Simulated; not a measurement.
# As3Sn4, RPBE: a self-consistent calculation at fixed positions

Program: an electronic-structure code (development build), plane waves with its own PAW datasets. The cell matches entry 1010003 of the Crystallography Open Database, at 1.044 times its volume per atom.

## Input

Lengths are in Å, energies in eV and positions fractional. Keys for the starting density, mixing and convergence are left out.

```yaml
crystal:
  lattice:
    - [0.691508, -4.084113, 0.0]
    - [0.0, 2.100593, -3.570108]
    - [12.406316, 0.0, 0.0]
  atoms:
    - { symbol: As, position: [0.0, 0.0, 0.0] }
    - { symbol: Sn, position: [0.7142, 0.8571, 0.4287] }
    - { symbol: Sn, position: [0.2858, 0.1429, 0.5713] }
    - { symbol: Sn, position: [0.4286, 0.7143, 0.8571] }
    - { symbol: Sn, position: [0.5714, 0.2857, 0.1429] }
    - { symbol: As, position: [0.1428, 0.5714, 0.2858] }
    - { symbol: As, position: [0.8572, 0.4286, 0.7142] }
kpoints:
  mp_grid: { grid: [5, 5, 2], shift: [0.5, 0.0, 0.5] }
magnetization:
  spin_polarized: false
scf:
  occupations: { method: fermi_dirac }
  lower_state_search: "off"
hamiltonian:
  pseudopotentials: { kind: paw }
  xc: rpbe
basis:
  ecutwfc: 420
```

## Result

- Free energy: -38717.0343 eV per cell, -5531.0049 eV per atom (its zero depends on the PAW datasets)
- Energy extrapolated to zero smearing: -38716.9866 eV per cell
- Valence electrons: 101
- k-points at the start of the run: 15
- Spin: not polarised

Electrons near each atom are the smooth valence density's integral over a sphere (radii in Å: As 1.40, Sn 1.40). The spheres may overlap, only waves up to 11 Å⁻¹ are summed, and the values aren't ionic charges.

| Atom | Electrons |
|---|---|
| As 1 | 13.92 |
| Sn 2 | 12.19 |
| Sn 3 | 12.19 |
| Sn 4 | 12.08 |
| Sn 5 | 12.08 |
| As 6 | 13.91 |
| As 7 | 13.91 |

Long-wave Fourier components of the smooth valence density, as its integral over the cell times exp(-iG·r), in electrons:

| h k l | d, Å | Re | Im |
|---|---|---|---|
| 0 0 1 | 12.174 | 0.60 | 0.00 |
| 0 0 2 | 6.087 | -1.13 | 0.00 |
| 0 0 3 | 4.058 | 4.01 | 0.00 |
| 1 0 1 | 3.570 | -1.47 | 0.00 |
| 0 1 0 | 3.570 | -1.47 | 0.00 |
| 1 -1 0 | 3.570 | -1.47 | 0.00 |
| 1 0 0 | 3.520 | 4.22 | 0.00 |
| 0 1 1 | 3.520 | 4.19 | 0.00 |
| 1 -1 1 | 3.520 | 4.19 | 0.00 |
| 0 1 -1 | 3.339 | 1.06 | 0.00 |
| 1 -1 -1 | 3.339 | 1.06 | 0.00 |
| 1 0 2 | 3.339 | 1.06 | 0.00 |
| 1 0 -1 | 3.220 | 4.33 | 0.00 |
| 0 1 2 | 3.220 | 4.33 | 0.00 |

This state isn't known to be the ground state.
